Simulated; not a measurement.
# SmS2Rb, r2SCAN: a self-consistent calculation at fixed positions

Program: an electronic-structure code (development build), plane waves with its own PAW datasets. The cell is strained, with displaced atoms. It was generated, and needn't be a real material.

## Input

Lengths are in Å, energies in eV and positions fractional. Keys for the starting density, mixing and convergence are left out.

```yaml
crystal:
  lattice:
    - [1.995376, 3.478254, -0.007547]
    - [-2.021743, 3.493477, -0.007409]
    - [0.008536, -2.339806, 7.405181]
  atoms:
    - { symbol: Sm, position: [0.482548, 0.541484, 0.506805], spin: 5.0 }
    - { symbol: S, position: [0.27868, 0.307378, 0.740495] }
    - { symbol: S, position: [0.844748, 0.709517, 0.274823] }
    - { symbol: Rb, position: [0.93878, 0.004852, 0.976646] }
kpoints:
  mp_grid: { grid: [5, 5, 3], shift: [0.5, 0.5, 0.0] }
magnetization:
  spin_polarized: true
  magnetic_field: -109.15
scf:
  occupations: { method: gaussian, width: 0.0328 }
hamiltonian:
  pseudopotentials: { kind: paw }
  xc: r2scan
basis:
  ecutwfc: 500
```

## Result

- Free energy: -13354.4518 eV per cell, -3338.6129 eV per atom (its zero depends on the PAW datasets)
- Energy extrapolated to zero smearing: -13354.4518 eV per cell
- Valence electrons: 37
- k-points at the start of the run: 38
- Spin: collinear
- Total spin moment of the cell: about -5.0 μB

Electrons near each atom are the smooth valence density's integral over a sphere (radii in Å: Sm 1.40, S 1.32, Rb 1.40). The spheres may overlap, only waves up to 11 Å⁻¹ are summed, and the values aren't ionic charges. The spin moments are the program's own, from other spheres that don't overlap.

| Atom | Electrons | Spin moment, μB |
|---|---|---|
| Sm 1 | 13.61 | -5.13 |
| S 2 | 5.45 | 0.10 |
| S 3 | 5.38 | 0.12 |
| Rb 4 | 7.60 | 0.01 |

Long-wave Fourier components of the smooth valence density, as its integral over the cell times exp(-iG·r), in electrons:

| h k l | d, Å | Re | Im |
|---|---|---|---|
| 0 0 1 | 7.400 | -7.54 | 1.76 |
| 0 0 2 | 3.700 | 8.13 | 1.31 |
| 0 1 0 | 3.449 | -6.54 | 2.45 |
| 1 1 -1 | 3.446 | -3.52 | 1.53 |
| 1 0 0 | 3.426 | -3.77 | 0.20 |
| 0 1 -1 | 3.333 | 8.11 | -2.86 |
| 1 1 0 | 3.322 | 8.07 | 2.95 |
| 1 0 -1 | 3.313 | 7.97 | 4.68 |
| 1 1 -2 | 2.958 | 17.3 | -2.02 |
| 0 1 1 | 2.953 | 17.4 | -2.63 |
| 1 0 1 | 2.939 | 16.4 | 0.48 |
| 0 1 -2 | 2.748 | -1.97 | 0.35 |
| 1 0 -2 | 2.737 | -3.97 | -1.24 |
| 1 1 1 | 2.736 | -4.40 | 3.18 |

This state isn't known to be the ground state. An open f shell has many self-consistent states, and a run often ends in a higher one.
